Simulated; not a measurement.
# Ag2Si2Ce, PBE +U with spin-orbit coupling: a self-consistent calculation at fixed positions

Program: an electronic-structure code (development build), plane waves with its own PAW datasets. The cell is a known structure type with other elements put in, then strained and with its atoms displaced. It was generated, and needn't be a real material.

## Input

Lengths are in Å, energies in eV and positions fractional. Keys for the starting density, mixing and convergence are left out.

```yaml
crystal:
  lattice:
    - [-0.018485, 4.171663, 0.034656]
    - [4.284567, -0.018485, -0.038355]
    - [2.179727, 2.034405, -5.247446]
  atoms:
    - { symbol: Ag, position: [0.740578, 0.225973, 0.482953] }
    - { symbol: Ag, position: [0.228161, 0.736864, 0.522806] }
    - { symbol: Si, position: [0.335635, 0.3822, 0.220441] }
    - { symbol: Si, position: [0.650944, 0.633842, 0.727477] }
    - { symbol: Ce, position: [0.01578, 0.971047, 0.057709] }
kpoints:
  mp_grid: { grid: [5, 5, 4], shift: [0.0, 0.5, 0.5] }
magnetization:
  noncollinear: true
  spin_orbit: true
scf:
  occupations: { method: gaussian, width: 0.0489 }
hamiltonian:
  pseudopotentials: { kind: paw_fr }
  xc: pbe
  hubbard:
    projectors: all-electron-ortho-atomic
    sites: [{ species: Ce, l: f, u_eff: 2.94 }]
basis:
  ecutwfc: 420
```

## Result

- Free energy: -23038.3544 eV per cell, -4607.6709 eV per atom (its zero depends on the PAW datasets)
- Energy extrapolated to zero smearing: -23038.3499 eV per cell
- Valence electrons: 58
- k-points at the start of the run: 50
- Spin: spinor wavefunctions, with every site's spin moment under 0.01 μB

Electrons near each atom are the smooth valence density's integral over a sphere (radii in Å: Ag 1.40, Si 1.40, Ce 1.40). The spheres may overlap, only waves up to 11 Å⁻¹ are summed, and the values aren't ionic charges.

| Atom | Electrons |
|---|---|
| Ag 1 | 18.44 |
| Ag 2 | 18.45 |
| Si 3 | 3.54 |
| Si 4 | 3.67 |
| Ce 5 | 9.34 |

Eigenvalues of the Hubbard occupation matrices (spin and orbital together):

- Ce 5 4f: 0.01 0.01 0.01 0.01 0.01 0.01 0.01 0.01 0.02 0.02 0.02 0.02 0.41 0.41

Long-wave Fourier components of the smooth valence density, as the integral over the cell of the density times exp(-iG·r), in electrons:

| h k l | d, Å | Re | Im |
|---|---|---|---|
| 0 0 1 | 5.244 | -24.5 | -2.43 |
| 0 1 1 | 3.991 | -0.99 | -2.02 |
| 0 1 0 | 3.942 | 4.76 | 1.46 |
| 1 0 0 | 3.898 | 5.56 | -0.66 |
| 1 0 1 | 3.854 | 5.13 | -3.38 |
| 1 -1 0 | 3.001 | -18.8 | -0.57 |
| 1 1 1 | 2.976 | -18.2 | -5.79 |
| 0 1 2 | 2.732 | 10.8 | -1.14 |
| 1 0 -1 | 2.701 | 1.05 | 0.36 |
| 0 1 -1 | 2.686 | 6.18 | 1.96 |
| 1 0 2 | 2.658 | -1.78 | -2.65 |
| 1 -1 -1 | 2.632 | 25.4 | 0.31 |
| 0 0 2 | 2.622 | 23.1 | -3.62 |
| 1 1 2 | 2.589 | 24.2 | 1.98 |

A later search on this cell and these settings reached a state 153 meV per atom lower, so the state above isn't the ground state. An open f shell has many self-consistent states, and a run often ends in a higher one.
